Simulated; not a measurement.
# Tl2S3, r2SCAN: a self-consistent calculation at fixed positions

Program: an electronic-structure code (development build), plane waves with its own PAW datasets. The cell is a known structure type with other elements put in, then strained and with its atoms displaced. It was generated, and needn't be a real material.

## Input

Lengths are in Å, energies in eV and positions fractional. Keys for the starting density, mixing and convergence are left out.

```yaml
crystal:
  lattice:
    - [1.846333, 3.295318, 0.045904]
    - [-2.008908, 3.38918, 0.02077]
    - [0.1121, -2.139477, 8.658148]
  atoms:
    - { symbol: Tl, position: [0.411593, 0.399057, 0.188364] }
    - { symbol: Tl, position: [0.634803, 0.573667, 0.784821] }
    - { symbol: S, position: [0.987626, 0.009383, 0.992961] }
    - { symbol: S, position: [0.254065, 0.18729, 0.632444] }
    - { symbol: S, position: [0.774483, 0.779399, 0.377652] }
kpoints:
  mp_grid: { grid: [6, 5, 2], shift: [0.0, 0.5, 0.5] }
magnetization:
  spin_polarized: false
scf:
  occupations: { method: gaussian, width: 0.1297 }
  lower_state_search: "off"
hamiltonian:
  pseudopotentials: { kind: paw }
  xc: r2scan
basis:
  ecutwfc: 500
```

## Result

- Free energy: -25634.7891 eV per cell, -5126.9578 eV per atom (its zero depends on the PAW datasets)
- Energy extrapolated to zero smearing: -25634.7867 eV per cell
- Valence electrons: 44
- k-points at the start of the run: 30
- Spin: not polarised

Electrons near each atom are the smooth valence density's integral over a sphere (radii in Å: Tl 1.40, S 1.32). The spheres may overlap, only waves up to 11 Å⁻¹ are summed, and the values aren't ionic charges.

| Atom | Electrons |
|---|---|
| Tl 1 | 11.19 |
| Tl 2 | 11.28 |
| S 3 | 5.27 |
| S 4 | 5.24 |
| S 5 | 5.12 |

Long-wave Fourier components of the smooth valence density, as its integral over the cell times exp(-iG·r), in electrons:

| h k l | d, Å | Re | Im |
|---|---|---|---|
| 0 0 1 | 8.678 | 4.85 | 1.04 |
| 0 0 2 | 4.339 | -11.3 | -2.11 |
| 0 1 0 | 3.380 | -8.23 | -1.16 |
| 1 1 -1 | 3.303 | -6.69 | 1.82 |
| 0 1 -1 | 3.299 | 1.39 | -1.03 |
| 1 0 0 | 3.251 | -7.92 | 1.84 |
| 1 1 0 | 3.250 | 2.11 | -0.31 |
| 1 0 -1 | 3.153 | 4.00 | -0.92 |
| 0 1 1 | 3.018 | -4.99 | -1.60 |
| 1 0 1 | 2.947 | -5.52 | 0.61 |
| 1 1 -2 | 2.946 | -6.04 | 2.43 |
| 0 0 3 | 2.893 | -4.03 | -2.68 |
| 0 1 -2 | 2.855 | 19.8 | -0.69 |
| 1 1 1 | 2.837 | 19.5 | 0.39 |

This state isn't known to be the ground state.
